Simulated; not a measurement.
# I3MoLa, a composed functional: a self-consistent calculation at fixed positions

Program: an electronic-structure code (development build), plane waves with its own PAW datasets. The cell is a known structure type with other elements put in, at an estimated volume. It was generated, and needn't be a real material.

## Input

Lengths are in Å, energies in eV and positions fractional. Keys for the starting density, mixing and convergence are left out.

```yaml
crystal:
  lattice:
    - [5.366324, 0.0, 0.0]
    - [0.0, 5.366324, 0.0]
    - [0.0, 0.0, 5.366324]
  atoms:
    - { symbol: I, position: [0.5, 0.5, 0.0] }
    - { symbol: I, position: [0.0, 0.5, 0.5] }
    - { symbol: I, position: [0.5, 0.0, 0.5] }
    - { symbol: Mo, position: [0.5, 0.5, 0.5] }
    - { symbol: La, position: [0.0, 0.0, 0.0] }
kpoints:
  mp_grid: { grid: [4, 4, 4], shift: [0.0, 0.0, 0.0] }
magnetization:
  spin_polarized: false
scf:
  occupations: { method: gaussian, width: 0.0108 }
  lower_state_search: "off"
hamiltonian:
  pseudopotentials: { kind: paw }
  xc:
    exchange: { pbe: { weight: 1.0, kappa: 0.537, mu: 0.2487 } }
    correlation: lda
basis:
  ecutwfc: 420
```

## Result

- Free energy: -34114.6190 eV per cell, -6822.9238 eV per atom (its zero depends on the PAW datasets)
- Energy extrapolated to zero smearing: -34114.6184 eV per cell
- Valence electrons: 76
- k-points at the start of the run: 10
- Spin: not polarised

Electrons near each atom are the smooth valence density's integral over a sphere (radii in Å: I 1.40, Mo 1.40, La 1.40). The spheres may overlap, only waves up to 11 Å⁻¹ are summed, and the values aren't ionic charges.

| Atom | Electrons |
|---|---|
| I 1 | 15.27 |
| I 2 | 15.27 |
| I 3 | 15.27 |
| Mo 4 | 12.90 |
| La 5 | 8.13 |

Long-wave Fourier components of the smooth valence density, as its integral over the cell times exp(-iG·r), in electrons:

| h k l | d, Å | Re | Im |
|---|---|---|---|
| 0 0 1 | 5.366 | -18.2 | 0.00 |
| 0 1 0 | 5.366 | -18.2 | 0.00 |
| 1 0 0 | 5.366 | -18.2 | 0.00 |
| 0 1 1 | 3.795 | 3.02 | 0.00 |
| 0 1 -1 | 3.795 | 3.02 | 0.00 |
| 1 0 1 | 3.795 | 3.02 | 0.00 |
| 1 0 -1 | 3.795 | 3.02 | 0.00 |
| 1 1 0 | 3.795 | 3.02 | 0.00 |
| 1 -1 0 | 3.795 | 3.02 | 0.00 |
| 1 1 1 | 3.098 | 27.4 | 0.00 |
| 1 1 -1 | 3.098 | 27.4 | 0.00 |
| 1 -1 1 | 3.098 | 27.4 | 0.00 |
| 1 -1 -1 | 3.098 | 27.4 | 0.00 |
| 0 0 2 | 2.683 | 37.6 | 0.00 |

This state isn't known to be the ground state.
